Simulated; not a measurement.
# Pd2Al3, a composed functional: a self-consistent calculation at fixed positions

Program: an electronic-structure code (development build), plane waves with its own PAW datasets. The cell is a crystal's, with a point defect. It was generated, and needn't be a real material.

## Input

Lengths are in Å, energies in eV and positions fractional. Keys for the starting density, mixing and convergence are left out.

```yaml
crystal:
  lattice:
    - [5.392767, -0.195398, -0.059819]
    - [-2.865603, 4.729115, -0.027154]
    - [-0.045902, -0.050562, 4.099912]
  atoms:
    - { symbol: Pd, position: [0.359068, 0.644647, 0.021341] }
    - { symbol: Pd, position: [0.667186, 0.315761, 0.004446] }
    - { symbol: Al, position: [0.522471, 0.043134, 0.477789] }
    - { symbol: Al, position: [0.515343, 0.495607, 0.420364] }
    - { symbol: Al, position: [0.998507, 0.489331, 0.48584] }
kpoints:
  mp_grid: { grid: [4, 4, 5], shift: [0.5, 0.0, 0.5] }
magnetization:
  spin_polarized: false
scf:
  occupations: { method: gaussian, width: 0.0331 }
  lower_state_search: "off"
hamiltonian:
  pseudopotentials: { kind: paw }
  xc: { exchange: { rpw86: 0.36, pbe: 0.64 }, correlation: pbesol }
basis:
  ecutwfc: 420
```

## Result

- Free energy: -15626.1099 eV per cell, -3125.2220 eV per atom (its zero depends on the PAW datasets)
- Energy extrapolated to zero smearing: -15626.1089 eV per cell
- Valence electrons: 45
- k-points at the start of the run: 40
- Spin: not polarised

Electrons near each atom are the smooth valence density's integral over a sphere (radii in Å: Pd 1.40, Al 1.40). The spheres may overlap, only waves up to 11 Å⁻¹ are summed, and the values aren't ionic charges.

| Atom | Electrons |
|---|---|
| Pd 1 | 17.43 |
| Pd 2 | 17.57 |
| Al 3 | 2.45 |
| Al 4 | 2.58 |
| Al 5 | 2.37 |

Long-wave Fourier components of the smooth valence density, as its integral over the cell times exp(-iG·r), in electrons:

| h k l | d, Å | Re | Im |
|---|---|---|---|
| 1 -1 0 | 4.805 | -13.8 | 2.26 |
| 0 1 0 | 4.621 | -16.6 | -2.48 |
| 1 0 0 | 4.509 | -18.0 | 1.75 |
| 0 0 1 | 4.098 | 24.8 | -3.24 |
| 1 -1 -1 | 3.130 | -10.3 | 1.63 |
| 1 -1 1 | 3.107 | -7.70 | 2.53 |
| 0 1 -1 | 3.106 | -12.4 | -2.80 |
| 1 0 -1 | 3.083 | -11.9 | -0.55 |
| 0 1 1 | 3.027 | -10.3 | 0.10 |
| 1 0 1 | 2.985 | -13.4 | 2.49 |
| 1 -2 0 | 2.762 | 20.2 | -7.21 |
| 2 -1 0 | 2.691 | 19.9 | -5.94 |
| 1 1 0 | 2.593 | 20.4 | 0.94 |
| 2 -2 0 | 2.403 | -11.0 | 4.96 |

This state isn't known to be the ground state.
